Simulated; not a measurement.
# F4V2, PBE with spin-orbit coupling: a self-consistent calculation at fixed positions

Program: an electronic-structure code (development build), plane waves with its own PAW datasets. The cell is strained, with displaced atoms. It was generated, and needn't be a real material.

## Input

Lengths are in Å, energies in eV and positions fractional. Keys for the starting density, mixing and convergence are left out.

```yaml
crystal:
  lattice:
    - [4.872391, 0.009337, -0.001568]
    - [0.009337, 4.865284, 0.001807]
    - [-0.001056, 0.001217, 3.266771]
  atoms:
    - { symbol: F, position: [0.303254, 0.29312, 0.931156] }
    - { symbol: F, position: [0.168228, 0.84402, 0.470012] }
    - { symbol: F, position: [0.684887, 0.735055, 0.938435] }
    - { symbol: F, position: [0.83402, 0.199255, 0.458603] }
    - { symbol: V, position: [0.004162, 0.99817, 0.950935], spin: 2, spin_axis: [-0.00032, 0.00037, 1.0] }
    - { symbol: V, position: [0.46612, 0.516709, 0.490448], spin: -2, spin_axis: [-0.00032, 0.00037, 1.0] }
kpoints:
  mp_grid: { grid: [4, 4, 6], shift: [0.5, 0.5, 0.0] }
magnetization:
  noncollinear: true
  spin_orbit: true
scf:
  occupations: { method: methfessel_paxton, width: 0.0242 }
hamiltonian:
  pseudopotentials: { kind: paw_fr }
  xc: pbe
basis:
  ecutwfc: 420
```

## Result

- Free energy: -9061.3765 eV per cell, -1510.2294 eV per atom (its zero depends on the PAW datasets)
- Energy extrapolated to zero smearing: -9061.3765 eV per cell
- Valence electrons: 54
- k-points at the start of the run: 96
- Spin: spinor wavefunctions
- Total spin moment of the cell: about (0.0, 0.0, 0.0) μB

Electrons near each atom are the smooth valence density's integral over a sphere (radii in Å: F 0.96, V 1.40). The spheres may overlap, only waves up to 11 Å⁻¹ are summed, and the values aren't ionic charges. The spin moments are the program's own, under a smooth weight round each atom that overlaps its neighbours', so an atom can show some of a neighbour's spin and they needn't add up to the total.

| Atom | Electrons | Spin moment (x, y, z), μB |
|---|---|---|
| F 1 | 6.75 | 0.00, 0.00, -0.09 |
| F 2 | 6.79 | 0.00, 0.00, 0.23 |
| F 3 | 6.73 | 0.00, 0.00, 0.00 |
| F 4 | 6.73 | 0.00, 0.00, 0.17 |
| V 5 | 12.62 | 0.00, 0.00, 2.35 |
| V 6 | 11.98 | 0.00, 0.00, -2.38 |

Long-wave Fourier components of the smooth valence density, as its integral over the cell times exp(-iG·r), in electrons:

| h k l | d, Å | Re | Im |
|---|---|---|---|
| 1 0 0 | 4.872 | 2.02 | -2.69 |
| 0 1 0 | 4.865 | 3.38 | 0.66 |
| 1 1 0 | 3.449 | 19.7 | -0.31 |
| 1 -1 0 | 3.436 | 22.5 | 3.11 |
| 0 0 1 | 3.267 | -0.99 | 4.21 |
| 1 0 -1 | 2.714 | 6.06 | 1.33 |
| 0 1 1 | 2.713 | 8.80 | 1.16 |
| 1 0 1 | 2.712 | 7.15 | 1.70 |
| 0 1 -1 | 2.711 | 9.40 | -1.06 |
| 2 0 0 | 2.436 | 1.84 | 2.14 |
| 0 2 0 | 2.433 | -0.27 | 1.83 |
| 1 1 1 | 2.372 | -17.1 | -2.74 |
| 1 1 -1 | 2.372 | -16.1 | 4.30 |
| 1 -1 -1 | 2.369 | 13.6 | -7.24 |

This state isn't known to be the ground state.
